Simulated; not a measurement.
# Cd3BGa8Te16, a composed functional: a self-consistent calculation at fixed positions

Program: an electronic-structure code (development build), plane waves with its own PAW datasets. The cell is a crystal's, with a point defect. It was generated, and needn't be a real material.

## Input

Lengths are in Å, energies in eV and positions fractional. Keys for the starting density, mixing and convergence are left out.

```yaml
crystal:
  lattice:
    - [-2.859861, 2.817993, 5.626969]
    - [9.455854, 3.011557, 5.979191]
    - [3.053425, 8.957542, -5.786904]
  atoms:
    - { symbol: Cd, position: [0.984399, 0.995666, 0.981781] }
    - { symbol: Cd, position: [0.507081, 0.49146, 0.021444] }
    - { symbol: Cd, position: [0.527221, 0.987661, 0.517166] }
    - { symbol: B, position: [0.993767, 0.491922, 0.535239] }
    - { symbol: Ga, position: [0.004205, 0.105747, 0.639413] }
    - { symbol: Ga, position: [0.482415, 0.611922, 0.647078] }
    - { symbol: Ga, position: [0.510371, 0.120743, 0.120947] }
    - { symbol: Ga, position: [0.00626, 0.635823, 0.120462] }
    - { symbol: Ga, position: [0.997468, 0.244251, 0.241249] }
    - { symbol: Ga, position: [0.497761, 0.747472, 0.256726] }
    - { symbol: Ga, position: [0.489316, 0.264815, 0.761867] }
    - { symbol: Ga, position: [0.99625, 0.766961, 0.767477] }
    - { symbol: Te, position: [0.159473, 0.209536, 0.063777] }
    - { symbol: Te, position: [0.649586, 0.694891, 0.086535] }
    - { symbol: Te, position: [0.600642, 0.210021, 0.564513] }
    - { symbol: Te, position: [0.121399, 0.701752, 0.569909] }
    - { symbol: Te, position: [0.108939, 0.053361, 0.416962] }
    - { symbol: Te, position: [0.633468, 0.584621, 0.44456] }
    - { symbol: Te, position: [0.581465, 0.08633, 0.935647] }
    - { symbol: Te, position: [0.06778, 0.564513, 0.926856] }
    - { symbol: Te, position: [0.650788, 0.43943, 0.807155] }
    - { symbol: Te, position: [0.174373, 0.916823, 0.819164] }
    - { symbol: Te, position: [0.132977, 0.408955, 0.301371] }
    - { symbol: Te, position: [0.648157, 0.916698, 0.29299] }
    - { symbol: Te, position: [0.165804, 0.29977, 0.70912] }
    - { symbol: Te, position: [0.594595, 0.811315, 0.721622] }
    - { symbol: Te, position: [0.633396, 0.299237, 0.217959] }
    - { symbol: Te, position: [0.148227, 0.783335, 0.222014] }
kpoints:
  mp_grid: { grid: [3, 2, 2], shift: [0.0, 0.0, 0.0] }
magnetization:
  spin_polarized: false
scf:
  occupations: { method: fermi_dirac, width: 0.0842 }
  lower_state_search: "off"
hamiltonian:
  pseudopotentials: { kind: paw }
  xc: { exchange: { slater: 0.84, rpw86: 0.16 }, correlation: pbesol }
basis:
  ecutwfc: 420
```

## Result

- Free energy: -163203.9747 eV per cell, -5828.7134 eV per atom (its zero depends on the PAW datasets)
- Energy extrapolated to zero smearing: -163203.9254 eV per cell
- Valence electrons: 423
- k-points at the start of the run: 8
- Spin: not polarised

Electrons near each atom are the smooth valence density's integral over a sphere (radii in Å: Cd 1.40, B 1.15, Ga 1.40, Te 1.40). The spheres may overlap, only waves up to 11 Å⁻¹ are summed, and the values aren't ionic charges.

| Atom | Electrons |
|---|---|
| Cd 1 | 18.75 |
| Cd 2 | 18.74 |
| Cd 3 | 18.76 |
| B 4 | 2.09 |
| Ga 5 | 11.88 |
| Ga 6 | 12.29 |
| Ga 7 | 12.49 |
| Ga 8 | 12.34 |
| Ga 9 | 12.44 |
| Ga 10 | 12.66 |
| Ga 11 | 12.72 |
| Ga 12 | 12.22 |
| Te 13 | 14.25 |
| Te 14 | 14.29 |
| Te 15 | 14.09 |
| Te 16 | 14.13 |
| Te 17 | 14.12 |
| Te 18 | 14.16 |
| Te 19 | 14.35 |
| Te 20 | 14.17 |
| Te 21 | 14.24 |
| Te 22 | 14.26 |
| Te 23 | 14.10 |
| Te 24 | 14.18 |
| Te 25 | 14.33 |
| Te 26 | 14.13 |
| Te 27 | 14.19 |
| Te 28 | 14.26 |

Long-wave Fourier components of the smooth valence density, as its integral over the cell times exp(-iG·r), in electrons:

| h k l | d, Å | Re | Im |
|---|---|---|---|
| 0 1 0 | 11.117 | 15.2 | 3.54 |
| 0 0 1 | 10.598 | 22.7 | 1.85 |
| 0 1 1 | 8.646 | -15.9 | -1.69 |
| 0 1 -1 | 6.965 | -15.6 | -7.70 |
| 1 0 0 | 6.576 | -21.5 | -0.64 |
| 1 1 0 | 6.339 | 6.37 | 2.99 |
| 1 0 -1 | 6.337 | 8.66 | 4.14 |
| 1 1 -1 | 5.746 | 30.0 | 0.46 |
| 0 2 0 | 5.558 | -14.2 | -31.4 |
| 0 2 1 | 5.421 | 7.62 | 8.27 |
| 0 0 2 | 5.299 | -18.0 | -34.0 |
| 1 -1 -1 | 5.293 | -10.2 | -40.5 |
| 0 1 2 | 5.237 | 11.4 | 5.70 |
| 1 1 1 | 5.178 | -8.49 | 40.3 |

This state isn't known to be the ground state.
